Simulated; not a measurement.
# SnScNi2, PBE +U: a self-consistent calculation at fixed positions

Program: an electronic-structure code (development build), plane waves with its own PAW datasets. The cell matches entry 1522180 of the Crystallography Open Database, at 1.013 times its volume per atom.

## Input

Lengths are in Å, energies in eV and positions fractional. Keys for the starting density, mixing and convergence are left out.

```yaml
crystal:
  lattice:
    - [0.0, 3.12731521, 3.12731521]
    - [3.12731521, 0.0, 3.12731521]
    - [3.12731521, 3.12731521, 0.0]
  atoms:
    - { symbol: Sn, position: [0.0, 0.0, 0.0], spin: 0.0 }
    - { symbol: Sc, position: [0.5, 0.5, 0.5], spin: 0.0 }
    - { symbol: Ni, position: [0.25, 0.25, 0.25], spin: 2.0 }
    - { symbol: Ni, position: [0.75, 0.75, 0.75], spin: 2.0 }
kpoints:
  mp_grid: { grid: [5, 5, 5], shift: [0.0, 0.0, 0.0] }
magnetization:
  spin_polarized: true
scf:
  occupations: { method: fermi_dirac, width: 0.1057 }
  lower_state_search: "off"
hamiltonian:
  pseudopotentials: { kind: paw }
  xc: pbe
  hubbard:
    projectors: all-electron-ortho-atomic
    sites: [{ species: Ni, l: d, u: 5.75, j: 0.83 }]
basis:
  ecutwfc: 420
```

## Result

- Free energy: -19837.4227 eV per cell, -4959.3557 eV per atom (its zero depends on the PAW datasets)
- Energy extrapolated to zero smearing: -19837.3783 eV per cell
- Valence electrons: 61
- k-points at the start of the run: 10
- Spin: collinear, with every site's spin moment under 0.01 μB

Electrons near each atom are the smooth valence density's integral over a sphere (radii in Å: Sn 1.40, Sc 1.40, Ni 1.38). The spheres may overlap, only waves up to 11 Å⁻¹ are summed, and the values aren't ionic charges.

| Atom | Electrons |
|---|---|
| Sn 1 | 12.34 |
| Sc 2 | 9.58 |
| Ni 3 | 17.79 |
| Ni 4 | 17.79 |

Long-wave Fourier components of the smooth valence density, as its integral over the cell times exp(-iG·r), in electrons:

| h k l | d, Å | Re | Im |
|---|---|---|---|
| 0 0 1 | 3.611 | 2.13 | 0.00 |
| 0 1 0 | 3.611 | 2.13 | 0.00 |
| 1 0 0 | 3.611 | 2.13 | 0.00 |
| 1 1 1 | 3.611 | 2.13 | 0.00 |
| 0 1 1 | 3.127 | -13.0 | 0.00 |
| 1 0 1 | 3.127 | -13.0 | 0.00 |
| 1 1 0 | 3.127 | -13.0 | 0.00 |
| 1 2 1 | 2.211 | 33.3 | 0.00 |
| 2 1 1 | 2.211 | 33.3 | 0.00 |
| 0 1 -1 | 2.211 | 33.3 | 0.00 |
| 1 0 -1 | 2.211 | 33.3 | 0.00 |
| 1 1 2 | 2.211 | 33.3 | 0.00 |
| 1 -1 0 | 2.211 | 33.3 | 0.00 |
| 0 1 2 | 1.886 | 1.06 | 0.00 |

This state isn't known to be the ground state.
